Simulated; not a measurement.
# Br4Cu4Se4Hg4, r2SCAN: a self-consistent calculation at fixed positions

Program: an electronic-structure code (development build), plane waves with its own PAW datasets. The cell is a slab in vacuum. It was generated, and needn't be a real material.

## Input

Lengths are in Å, energies in eV and positions fractional. Keys for the starting density, mixing and convergence are left out.

```yaml
crystal:
  lattice:
    - [9.109414, 0.0, 0.0]
    - [0.041229, -10.081876, 0.0]
    - [0.0, 0.0, 19.78800352]
  atoms:
    - { symbol: Br, position: [0.464102, 0.744565, 0.54971036] }
    - { symbol: Br, position: [0.524129, 0.262863, 0.54605578] }
    - { symbol: Cu, position: [0.20922, 0.900698, 0.56496653] }
    - { symbol: Cu, position: [0.213912, 0.591611, 0.53438534] }
    - { symbol: Cu, position: [0.783899, 0.418795, 0.54762745] }
    - { symbol: Cu, position: [0.799084, 0.07983, 0.54602254] }
    - { symbol: Br, position: [0.032198, 0.767812, 0.57044681] }
    - { symbol: Br, position: [0.958668, 0.217729, 0.54718349] }
    - { symbol: Se, position: [0.769916, 0.987096, 0.43438059] }
    - { symbol: Se, position: [0.791102, 0.477293, 0.44443662] }
    - { symbol: Se, position: [0.236326, 0.47238, 0.44549786] }
    - { symbol: Se, position: [0.21839, 0.019877, 0.43357338] }
    - { symbol: Hg, position: [0.792741, 0.789008, 0.43626565] }
    - { symbol: Hg, position: [0.204371, 0.237322, 0.42955319] }
    - { symbol: Hg, position: [0.497189, 0.983856, 0.44180212] }
    - { symbol: Hg, position: [0.475451, 0.49185, 0.43378864] }
kpoints:
  mp_grid: { grid: [2, 2, 1], shift: [0.5, 0.0, 0.0] }
magnetization:
  spin_polarized: false
scf:
  occupations: { method: fermi_dirac, width: 0.0126 }
  lower_state_search: "off"
hamiltonian:
  pseudopotentials: { kind: paw }
  xc: r2scan
efield:
  axis: 3
  dipole_correction: true
basis:
  ecutwfc: 500
```

## Result

- Free energy: -114915.5291 eV per cell, -7182.2206 eV per atom (its zero depends on the PAW datasets)
- Energy extrapolated to zero smearing: -114915.5291 eV per cell
- Valence electrons: 248
- k-points at the start of the run: 2
- Spin: not polarised

Electrons near each atom are the smooth valence density's integral over a sphere (radii in Å: Br 1.40, Cu 1.40, Se 1.40, Hg 1.40). The spheres may overlap, only waves up to 11 Å⁻¹ are summed, and the values aren't ionic charges.

| Atom | Electrons |
|---|---|
| Br 1 | 6.02 |
| Br 2 | 6.04 |
| Cu 3 | 18.41 |
| Cu 4 | 18.46 |
| Cu 5 | 18.44 |
| Cu 6 | 18.68 |
| Br 7 | 6.31 |
| Br 8 | 6.45 |
| Se 9 | 15.87 |
| Se 10 | 14.98 |
| Se 11 | 15.61 |
| Se 12 | 15.27 |
| Hg 13 | 18.95 |
| Hg 14 | 18.84 |
| Hg 15 | 18.55 |
| Hg 16 | 18.69 |

Long-wave Fourier components of the smooth valence density, as the integral over the cell of the density times exp(-iG·r), in electrons:

| h k l | d, Å | Re | Im |
|---|---|---|---|
| 0 0 1 | 19.788 | -229 | -23.1 |
| 0 1 0 | 10.082 | 7.00 | -2.08 |
| 0 0 2 | 9.894 | 177 | 39.6 |
| 1 0 0 | 9.109 | 1.05 | -3.72 |
| 0 1 1 | 8.983 | -9.83 | 1.58 |
| 0 1 -1 | 8.983 | -0.30 | 2.68 |
| 1 0 1 | 8.275 | -2.24 | 14.9 |
| 1 0 -1 | 8.275 | -0.03 | -9.54 |
| 0 1 2 | 7.062 | 7.72 | -1.18 |
| 0 1 -2 | 7.062 | -8.00 | -3.23 |
| 1 1 0 | 6.773 | 9.10 | 4.55 |
| 1 -1 0 | 6.745 | 1.76 | 7.76 |
| 1 0 2 | 6.702 | 3.48 | -21.9 |
| 1 0 -2 | 6.702 | -0.71 | 22.1 |

This state isn't known to be the ground state.
